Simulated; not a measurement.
# CaF6Pd, PBE: a self-consistent calculation at fixed positions

Program: an electronic-structure code (development build), plane waves with its own PAW datasets. The cell is strained, with displaced atoms. It was generated, and needn't be a real material.

## Input

Lengths are in Å, energies in eV and positions fractional. Keys for the starting density, mixing and convergence are left out.

```yaml
crystal:
  lattice:
    - [2.494406, 4.312079, -0.037145]
    - [-2.570474, 4.355996, -0.03511]
    - [-2.547025, 1.427544, 4.681355]
  atoms:
    - { symbol: Ca, position: [0.502902, 0.034866, 0.475491] }
    - { symbol: F, position: [0.300479, 0.824175, 0.80301] }
    - { symbol: F, position: [0.915596, 0.437174, 0.81226] }
    - { symbol: F, position: [0.658837, 0.096026, 0.791255] }
    - { symbol: F, position: [0.762591, 0.165419, 0.200299] }
    - { symbol: F, position: [0.066322, 0.548565, 0.20407] }
    - { symbol: F, position: [0.346412, 0.894374, 0.210238] }
    - { symbol: Pd, position: [0.977895, 0.034454, 0.969161] }
kpoints:
  mp_grid: { grid: [4, 5, 4], shift: [0.0, 0.0, 0.5] }
magnetization:
  spin_polarized: false
scf:
  occupations: { method: fermi_dirac }
  lower_state_search: "off"
hamiltonian:
  pseudopotentials: { kind: paw }
  xc: pbe
basis:
  ecutwfc: 420
```

## Result

- Free energy: -13638.2896 eV per cell, -1704.7862 eV per atom (its zero depends on the PAW datasets)
- Energy extrapolated to zero smearing: -13638.2896 eV per cell
- Valence electrons: 70
- k-points at the start of the run: 40
- Spin: not polarised

Electrons near each atom are the smooth valence density's integral over a sphere (radii in Å: Ca 1.40, F 0.96, Pd 1.40). The spheres may overlap, only waves up to 11 Å⁻¹ are summed, and the values aren't ionic charges.

| Atom | Electrons |
|---|---|
| Ca 1 | 8.82 |
| F 2 | 6.71 |
| F 3 | 6.91 |
| F 4 | 6.95 |
| F 5 | 6.79 |
| F 6 | 6.72 |
| F 7 | 6.78 |
| Pd 8 | 19.66 |

Long-wave Fourier components of the smooth valence density, as its integral over the cell times exp(-iG·r), in electrons:

| h k l | d, Å | Re | Im |
|---|---|---|---|
| 0 0 1 | 4.692 | 18.3 | 1.26 |
| 0 1 1 | 4.196 | 8.01 | 0.26 |
| 1 1 0 | 4.161 | 8.96 | -1.95 |
| 1 0 0 | 4.136 | 9.20 | 2.93 |
| 0 1 0 | 3.747 | 23.3 | -4.18 |
| 1 0 -1 | 3.709 | 24.4 | 1.24 |
| 1 1 1 | 3.663 | 22.8 | -0.51 |
| 1 1 -1 | 2.754 | 12.7 | -5.68 |
| 0 1 2 | 2.740 | 11.6 | 1.52 |
| 1 0 1 | 2.721 | 13.0 | 2.37 |
| 1 -1 -1 | 2.532 | 4.91 | 2.89 |
| 1 2 1 | 2.528 | 0.04 | -3.18 |
| 2 1 0 | 2.491 | -2.73 | 1.30 |
| 0 1 -1 | 2.381 | 3.88 | -2.32 |

This state isn't known to be the ground state.
